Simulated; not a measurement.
# Mn2S4K4, a composed functional: a self-consistent calculation at fixed positions

Program: an electronic-structure code (development build), plane waves with its own PAW datasets. The cell is a slab in vacuum. It was generated, and needn't be a real material.

## Input

Lengths are in Å, energies in eV and positions fractional. Keys for the starting density, mixing and convergence are left out.

```yaml
crystal:
  lattice:
    - [6.794138, 0.0, 0.0]
    - [3.410527, 6.897965, 0.0]
    - [0.0, 0.0, 21.7851593]
  atoms:
    - { symbol: Mn, position: [0.005254, 0.981057, 0.39017387], spin: 4.5 }
    - { symbol: Mn, position: [0.101851, 0.790156, 0.51468778], spin: 4.5 }
    - { symbol: S, position: [0.427283, 0.529209, 0.55095215], spin: 0.0 }
    - { symbol: S, position: [0.873583, 0.867337, 0.59643282], spin: 0.0 }
    - { symbol: S, position: [0.181052, 0.052535, 0.47621238], spin: 0.0 }
    - { symbol: S, position: [0.944475, 0.717929, 0.4228506], spin: 0.0 }
    - { symbol: K, position: [0.381295, 0.926514, 0.60982613], spin: 0.0 }
    - { symbol: K, position: [0.927316, 0.453191, 0.54179658], spin: 0.0 }
    - { symbol: K, position: [0.513965, 0.642902, 0.41144329], spin: 0.0 }
    - { symbol: K, position: [0.593951, 0.12925, 0.48745181], spin: 0.0 }
kpoints:
  mp_grid: { grid: [3, 3, 1], shift: [0.5, 0.0, 0.0] }
magnetization:
  spin_polarized: true
scf:
  occupations: { method: fermi_dirac }
hamiltonian:
  pseudopotentials: { kind: paw }
  xc: { exchange: r2scan, correlation: pbe }
efield:
  axis: 3
  dipole_correction: true
basis:
  ecutwfc: 500
```

## Result

- Free energy: -17609.8543 eV per cell, -1760.9854 eV per atom (its zero depends on the PAW datasets)
- Energy extrapolated to zero smearing: -17609.7926 eV per cell
- Valence electrons: 90
- k-points at the start of the run: 5
- Spin: collinear
- Total spin moment of the cell: about 1.4 μB

Electrons near each atom are the smooth valence density's integral over a sphere (radii in Å: Mn 1.40, S 1.32, K 1.40). The spheres may overlap, only waves up to 11 Å⁻¹ are summed, and the values aren't ionic charges. The spin moments are the program's own, from other spheres that don't overlap.

| Atom | Electrons | Spin moment, μB |
|---|---|---|
| Mn 1 | 13.91 | 4.26 |
| Mn 2 | 14.28 | -3.74 |
| S 3 | 5.30 | 0.05 |
| S 4 | 5.32 | 0.06 |
| S 5 | 5.39 | 0.02 |
| S 6 | 5.38 | 0.02 |
| K 7 | 7.83 | 0.00 |
| K 8 | 7.83 | 0.00 |
| K 9 | 7.82 | 0.00 |
| K 10 | 7.86 | 0.00 |

Long-wave Fourier components of the smooth valence density, as its integral over the cell times exp(-iG·r), in electrons:

| h k l | d, Å | Re | Im |
|---|---|---|---|
| 0 0 1 | 21.785 | -79.6 | -3.88 |
| 0 0 2 | 10.893 | 53.4 | 5.37 |
| 0 0 3 | 7.262 | -22.7 | -3.38 |
| 0 1 0 | 6.898 | 19.3 | 25.1 |
| 0 1 1 | 6.576 | -14.7 | -25.2 |
| 0 1 -1 | 6.576 | -15.5 | -17.8 |
| 1 1 0 | 6.100 | 21.0 | 4.81 |
| 1 0 0 | 6.090 | 17.9 | -6.76 |
| 1 1 1 | 5.874 | -17.3 | -15.3 |
| 1 1 -1 | 5.874 | -18.8 | 4.24 |
| 1 0 1 | 5.865 | -13.6 | -0.47 |
| 1 0 -1 | 5.865 | -17.8 | 13.3 |
| 0 1 2 | 5.828 | 4.30 | 18.9 |
| 0 1 -2 | 5.828 | 5.81 | 5.83 |

This state isn't known to be the ground state.
